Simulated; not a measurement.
# As2Li2O6, PBE: a self-consistent calculation at fixed positions

Program: an electronic-structure code (development build), plane waves with its own PAW datasets. The cell matches entry 1529820 of the Crystallography Open Database, at 1.006 times its volume per atom. It carries a charge of +1 e.

## Input

Lengths are in Å, energies in eV and positions fractional. Keys for the starting density, mixing and convergence are left out.

```yaml
crystal:
  lattice:
    - [2.408638, 4.171883, 0.0]
    - [-2.408638, 4.171883, 0.0]
    - [0.0, -2.781255, 4.745808]
  atoms:
    - { symbol: As, position: [0.3386, 0.3386, 0.0158], spin: 0.1 }
    - { symbol: As, position: [0.6614, 0.6614, 0.9842], spin: 0.1 }
    - { symbol: Li, position: [0.139, 0.139, 0.417], spin: 0.1 }
    - { symbol: Li, position: [0.861, 0.861, 0.583], spin: 0.1 }
    - { symbol: O, position: [0.2987, 0.5477, 0.7821], spin: 0.1 }
    - { symbol: O, position: [0.9357, 0.2987, 0.7821], spin: 0.1 }
    - { symbol: O, position: [0.5477, 0.9357, 0.7821], spin: 0.1 }
    - { symbol: O, position: [0.7013, 0.4523, 0.2179], spin: 0.1 }
    - { symbol: O, position: [0.0643, 0.7013, 0.2179], spin: 0.1 }
    - { symbol: O, position: [0.4523, 0.0643, 0.2179], spin: 0.1 }
kpoints:
  mp_grid: { grid: [5, 5, 4], shift: [0.0, 0.0, 0.0] }
magnetization:
  spin_polarized: true
scf:
  occupations: { method: fermi_dirac, width: 0.0754 }
hamiltonian:
  pseudopotentials: { kind: paw }
  xc: pbe
basis:
  ecutwfc: 420
total_charge: 1.0
```

## Result

- Free energy: -13533.4161 eV per cell, -1353.3416 eV per atom (its zero depends on the PAW datasets)
- Energy extrapolated to zero smearing: -13533.3591 eV per cell
- Valence electrons: 71
- k-points at the start of the run: 51
- Spin: collinear
- Total spin moment of the cell: about 0.9 μB

Electrons near each atom are the smooth valence density's integral over a sphere (radii in Å: As 1.40, Li 1.40, O 0.95). The spheres may overlap, only waves up to 11 Å⁻¹ are summed, and the values aren't ionic charges. The spin moments are the program's own, from other spheres that don't overlap.

| Atom | Electrons | Spin moment, μB |
|---|---|---|
| As 1 | 16.19 | 0.00 |
| As 2 | 16.19 | 0.00 |
| Li 3 | 3.09 | 0.00 |
| Li 4 | 3.09 | 0.00 |
| O 5 | 5.74 | 0.14 |
| O 6 | 5.74 | 0.14 |
| O 7 | 5.74 | 0.14 |
| O 8 | 5.74 | 0.14 |
| O 9 | 5.74 | 0.14 |
| O 10 | 5.74 | 0.14 |

Long-wave Fourier components of the smooth valence density, as the integral over the cell of the density times exp(-iG·r), in electrons:

| h k l | d, Å | Re | Im |
|---|---|---|---|
| 0 0 1 | 4.746 | 26.6 | 0.00 |
| 1 0 0 | 4.003 | -12.7 | 0.00 |
| 0 1 0 | 4.003 | -12.7 | 0.00 |
| 1 1 -1 | 4.003 | -12.7 | 0.00 |
| 1 0 -1 | 3.599 | -13.4 | 0.00 |
| 1 1 0 | 3.599 | -13.4 | 0.00 |
| 0 1 -1 | 3.599 | -13.4 | 0.00 |
| 1 0 1 | 2.708 | -12.9 | 0.00 |
| 0 1 1 | 2.708 | -12.9 | 0.00 |
| 1 1 -2 | 2.708 | -12.9 | 0.00 |
| 1 -1 0 | 2.409 | 9.58 | 0.00 |
| 2 1 -1 | 2.409 | 9.58 | 0.00 |
| 1 2 -1 | 2.409 | 9.58 | 0.00 |
| 0 0 2 | 2.373 | -2.21 | 0.00 |

This state isn't known to be the ground state.
